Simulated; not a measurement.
# S4Fe3, a composed functional: a self-consistent calculation at fixed positions

Program: an electronic-structure code (development build), plane waves with its own PAW datasets. The cell is a crystal's, with a point defect. It was generated, and needn't be a real material.

## Input

Lengths are in Å, energies in eV and positions fractional. Keys for the starting density, mixing and convergence are left out.

```yaml
crystal:
  lattice:
    - [3.456219, 0.056781, -0.002766]
    - [-1.720887, 0.932055, 11.372841]
    - [-1.777283, -2.957055, 0.005505]
  atoms:
    - { symbol: S, position: [0.013166, 0.49793, 0.587601] }
    - { symbol: Fe, position: [0.895819, 0.24894, 0.410247] }
    - { symbol: Fe, position: [0.177265, 0.753136, 0.611123] }
    - { symbol: S, position: [0.514918, 0.876531, 0.32029] }
    - { symbol: S, position: [0.499797, 0.152478, 0.744632] }
    - { symbol: S, position: [0.180837, 0.383269, 0.084527] }
    - { symbol: Fe, position: [0.755021, 0.621174, 0.869564] }
kpoints:
  mp_grid: { grid: [6, 2, 6], shift: [0.0, 0.0, 0.0] }
magnetization:
  spin_polarized: false
scf:
  occupations: { method: fermi_dirac }
  lower_state_search: "off"
hamiltonian:
  pseudopotentials: { kind: paw }
  xc:
    exchange: { pbe: { weight: 1.0, kappa: 0.869, mu: 0.1071 } }
    correlation: { pbe: { weight: 1.0, beta: 0.0597 } }
total_charge: 1
basis:
  ecutwfc: 420
```

## Result

- Free energy: -16843.2041 eV per cell, -2406.1720 eV per atom (its zero depends on the PAW datasets)
- Energy extrapolated to zero smearing: -16842.9903 eV per cell
- Valence electrons: 71
- k-points at the start of the run: 40
- Spin: not polarised

Electrons near each atom are the smooth valence density's integral over a sphere (radii in Å: S 1.32, Fe 1.40). The spheres may overlap, only waves up to 11 Å⁻¹ are summed, and the values aren't ionic charges.

| Atom | Electrons |
|---|---|
| S 1 | 5.52 |
| Fe 2 | 15.92 |
| Fe 3 | 15.53 |
| S 4 | 4.98 |
| S 5 | 5.22 |
| S 6 | 5.48 |
| Fe 7 | 15.57 |

Long-wave Fourier components of the smooth valence density, as its integral over the cell times exp(-iG·r), in electrons:

| h k l | d, Å | Re | Im |
|---|---|---|---|
| 0 1 0 | 11.373 | -13.3 | 6.23 |
| 0 2 0 | 5.686 | -24.3 | -8.93 |
| 0 3 0 | 3.791 | 0.19 | 8.36 |
| 1 0 -1 | 3.007 | -12.4 | 8.72 |
| 1 -1 -1 | 2.975 | 2.85 | -9.42 |
| 1 -1 0 | 2.922 | -13.8 | -2.13 |
| 0 0 1 | 2.917 | -11.4 | 9.68 |
| 1 0 0 | 2.891 | 12.7 | 5.81 |
| 0 1 -1 | 2.884 | 10.1 | 10.5 |
| 1 1 -1 | 2.844 | -13.0 | 2.56 |
| 0 4 0 | 2.843 | 7.11 | 0.48 |
| 1 -2 0 | 2.774 | -23.5 | 2.69 |
| 0 1 1 | 2.771 | -21.6 | -2.01 |
| 1 -2 -1 | 2.764 | 7.16 | 1.03 |

This state isn't known to be the ground state.
